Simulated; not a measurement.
# S2B4W4, PBEsol: a self-consistent calculation at fixed positions

Program: an electronic-structure code (development build), plane waves with its own PAW datasets. The cell is a known structure type with other elements put in, at an estimated volume. It was generated, and needn't be a real material.

## Input

Lengths are in Å, energies in eV and positions fractional. Keys for the starting density, mixing and convergence are left out.

```yaml
crystal:
  lattice:
    - [5.981153, 0.0, 0.0]
    - [0.0, 5.981153, 0.0]
    - [0.0, 0.0, 3.266582]
  atoms:
    - { symbol: S, position: [0.0, 0.0, 0.0] }
    - { symbol: S, position: [0.5, 0.5, 0.0] }
    - { symbol: B, position: [0.39, 0.89, 0.0] }
    - { symbol: B, position: [0.11, 0.39, 0.0] }
    - { symbol: B, position: [0.61, 0.11, 0.0] }
    - { symbol: B, position: [0.89, 0.61, 0.0] }
    - { symbol: W, position: [0.18, 0.68, 0.5] }
    - { symbol: W, position: [0.32, 0.18, 0.5] }
    - { symbol: W, position: [0.82, 0.32, 0.5] }
    - { symbol: W, position: [0.68, 0.82, 0.5] }
kpoints:
  mp_grid: { grid: [3, 3, 6], shift: [0.0, 0.0, 0.0] }
magnetization:
  spin_polarized: false
scf:
  occupations: { method: fermi_dirac }
  lower_state_search: "off"
hamiltonian:
  pseudopotentials: { kind: paw }
  xc: pbesol
basis:
  ecutwfc: 420
```

## Result

- Free energy: -43404.1194 eV per cell, -4340.4119 eV per atom (its zero depends on the PAW datasets)
- Energy extrapolated to zero smearing: -43404.0639 eV per cell
- Valence electrons: 80
- k-points at the start of the run: 12
- Spin: not polarised

Electrons near each atom are the smooth valence density's integral over a sphere (radii in Å: S 1.32, B 1.15, W 1.40). The spheres may overlap, only waves up to 11 Å⁻¹ are summed, and the values aren't ionic charges.

| Atom | Electrons |
|---|---|
| S 1 | 5.49 |
| S 2 | 5.49 |
| B 3 | 3.02 |
| B 4 | 3.02 |
| B 5 | 3.02 |
| B 6 | 3.02 |
| W 7 | 12.54 |
| W 8 | 12.54 |
| W 9 | 12.54 |
| W 10 | 12.54 |

Long-wave Fourier components of the smooth valence density, as its integral over the cell times exp(-iG·r), in electrons:

| h k l | d, Å | Re | Im |
|---|---|---|---|
| 1 1 0 | 4.229 | -4.26 | 0.00 |
| 1 -1 0 | 4.229 | -4.26 | 0.00 |
| 0 0 1 | 3.267 | -20.2 | 0.00 |
| 0 2 0 | 2.991 | -12.6 | 0.00 |
| 2 0 0 | 2.991 | -12.6 | 0.00 |
| 1 2 0 | 2.675 | -14.9 | 0.00 |
| 1 -2 0 | 2.675 | 14.9 | 0.00 |
| 2 1 0 | 2.675 | 14.9 | 0.00 |
| 2 -1 0 | 2.675 | -14.9 | 0.00 |
| 1 1 1 | 2.585 | 5.65 | 0.00 |
| 1 1 -1 | 2.585 | 5.65 | 0.00 |
| 1 -1 1 | 2.585 | 5.65 | 0.00 |
| 1 -1 -1 | 2.585 | 5.65 | 0.00 |
| 0 2 1 | 2.206 | 14.8 | 0.00 |

This state isn't known to be the ground state.
